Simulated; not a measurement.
# HfSn3, a composed functional: a self-consistent calculation at fixed positions

Program: an electronic-structure code (development build), plane waves with its own PAW datasets. The cell is a known structure type with other elements put in, at an estimated volume. It was generated, and needn't be a real material.

## Input

Lengths are in Å, energies in eV and positions fractional. Keys for the starting density, mixing and convergence are left out.

```yaml
crystal:
  lattice:
    - [4.579685, 0.0, 0.0]
    - [0.0, 4.579685, 0.0]
    - [0.0, 0.0, 4.579685]
  atoms:
    - { symbol: Hf, position: [0.0, 0.0, 0.0] }
    - { symbol: Sn, position: [0.0, 0.5, 0.5] }
    - { symbol: Sn, position: [0.5, 0.0, 0.5] }
    - { symbol: Sn, position: [0.5, 0.5, 0.0] }
kpoints:
  mp_grid: { grid: [2, 2, 2], shift: [0, 0, 0] }
magnetization:
  spin_polarized: false
scf:
  occupations: { method: fermi_dirac }
hamiltonian:
  pseudopotentials: { kind: paw }
  xc:
    exchange: hjs_pbesol
    correlation: pbesol
    exx: { coeff: 0.231, omega: 0.284 }
basis:
  ecutwfc: 420
```

## Result

The hybrid ran on the mesh above. Its free energy and density were then corrected to a 4×4×4 mesh, by adding the change that a PBEsol run showed between the two meshes.

- Free energy: -33544.0077 eV per cell, -8386.0019 eV per atom (its zero depends on the PAW datasets)
- Valence electrons: 68
- k-points at the start of the run: 4
- Spin: not polarised

Electrons near each atom are the smooth valence density's integral over a sphere (radii in Å: Hf 1.40, Sn 1.40). The spheres may overlap, only waves up to 11 Å⁻¹ are summed, and the values aren't ionic charges.

| Atom | Electrons |
|---|---|
| Hf 1 | 23.72 |
| Sn 2 | 12.27 |
| Sn 3 | 12.27 |
| Sn 4 | 12.27 |

Long-wave Fourier components of the smooth valence density, as its integral over the cell times exp(-iG·r), in electrons:

| h k l | d, Å | Re | Im |
|---|---|---|---|
| 0 0 1 | 4.580 | 10.6 | 0.00 |
| 0 1 0 | 4.580 | 10.6 | 0.00 |
| 1 0 0 | 4.580 | 10.6 | 0.00 |
| 0 1 1 | 3.238 | 9.38 | 0.00 |
| 0 1 -1 | 3.238 | 9.38 | 0.00 |
| 1 0 1 | 3.238 | 9.38 | 0.00 |
| 1 0 -1 | 3.238 | 9.38 | 0.00 |
| 1 1 0 | 3.238 | 9.38 | 0.00 |
| 1 -1 0 | 3.238 | 9.38 | 0.00 |
| 1 1 1 | 2.644 | 37.5 | 0.00 |
| 1 1 -1 | 2.644 | 37.5 | 0.00 |
| 1 -1 1 | 2.644 | 37.5 | 0.00 |
| 1 -1 -1 | 2.644 | 37.5 | 0.00 |
| 0 0 2 | 2.290 | 32.4 | 0.00 |

This state isn't known to be the ground state.
